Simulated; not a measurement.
# Ga4Cu4S8, r2SCAN: a self-consistent calculation at fixed positions

Program: an electronic-structure code (development build), plane waves with its own PAW datasets. The cell is disordered. It was generated, and needn't be a real material.

## Input

Lengths are in Å, energies in eV and positions fractional. Keys for the starting density, mixing and convergence are left out.

```yaml
crystal:
  lattice:
    - [7.62577, -0.605369, 0.674227]
    - [-0.918895, 7.286897, -0.522158]
    - [0.327912, 0.450279, 5.226467]
  atoms:
    - { symbol: Ga, position: [0.000145, 0.42956, 0.011427] }
    - { symbol: Ga, position: [0.059342, 0.988705, 0.545554] }
    - { symbol: Ga, position: [0.600473, 0.293906, 0.86238] }
    - { symbol: Ga, position: [0.172612, 0.650275, 0.454013] }
    - { symbol: Cu, position: [0.407482, 0.563816, 0.037895] }
    - { symbol: Cu, position: [0.761821, 0.769075, 0.84547] }
    - { symbol: Cu, position: [0.623805, 0.419727, 0.35358] }
    - { symbol: Cu, position: [0.275596, 0.323629, 0.651226] }
    - { symbol: S, position: [0.405655, 0.996377, 0.707761] }
    - { symbol: S, position: [0.499436, 0.707278, 0.555392] }
    - { symbol: S, position: [0.424165, 0.924402, 0.241028] }
    - { symbol: S, position: [0.732902, 0.050469, 0.538225] }
    - { symbol: S, position: [0.198266, 0.20777, 0.145548] }
    - { symbol: S, position: [0.880958, 0.729895, 0.291092] }
    - { symbol: S, position: [0.906932, 0.371973, 0.558035] }
    - { symbol: S, position: [0.169109, 0.776227, 0.990404] }
kpoints:
  mp_grid: { grid: [3, 3, 4], shift: [0.0, 0.0, 0.5] }
magnetization:
  spin_polarized: false
scf:
  occupations: { method: gaussian, width: 0.037 }
  lower_state_search: "off"
hamiltonian:
  pseudopotentials: { kind: paw }
  xc: r2scan
basis:
  ecutwfc: 500
```

## Result

- Free energy: -48924.4909 eV per cell, -3057.7807 eV per atom (its zero depends on the PAW datasets)
- Energy extrapolated to zero smearing: -48924.4886 eV per cell
- Valence electrons: 176
- k-points at the start of the run: 18
- Spin: not polarised

Electrons near each atom are the smooth valence density's integral over a sphere (radii in Å: Ga 1.40, Cu 1.40, S 1.32). The spheres may overlap, only waves up to 11 Å⁻¹ are summed, and the values aren't ionic charges.

| Atom | Electrons |
|---|---|
| Ga 1 | 11.80 |
| Ga 2 | 11.79 |
| Ga 3 | 11.76 |
| Ga 4 | 11.94 |
| Cu 5 | 18.18 |
| Cu 6 | 18.08 |
| Cu 7 | 18.19 |
| Cu 8 | 18.13 |
| S 9 | 5.27 |
| S 10 | 5.23 |
| S 11 | 5.17 |
| S 12 | 5.19 |
| S 13 | 5.17 |
| S 14 | 5.21 |
| S 15 | 5.28 |
| S 16 | 5.24 |

Long-wave Fourier components of the smooth valence density, as the integral over the cell of the density times exp(-iG·r), in electrons:

| h k l | d, Å | Re | Im |
|---|---|---|---|
| 1 0 0 | 7.429 | -12.7 | -8.17 |
| 0 1 0 | 7.197 | -36.0 | 1.27 |
| 1 -1 0 | 5.820 | 23.3 | -4.55 |
| 0 0 1 | 5.199 | -4.66 | 14.4 |
| 1 1 0 | 4.697 | 9.06 | 11.9 |
| 1 0 1 | 4.588 | -10.9 | 9.40 |
| 0 1 1 | 4.291 | -10.1 | 23.1 |
| 0 1 -1 | 4.141 | -20.8 | -3.67 |
| 1 -1 1 | 4.052 | -8.60 | 30.4 |
| 1 0 -1 | 3.993 | -8.56 | 5.99 |
| 1 -1 -1 | 3.723 | 5.83 | -4.65 |
| 2 0 0 | 3.715 | -8.95 | -11.7 |
| 1 1 1 | 3.708 | -24.0 | -27.7 |
| 2 -1 0 | 3.628 | 11.4 | 6.05 |

This state isn't known to be the ground state.
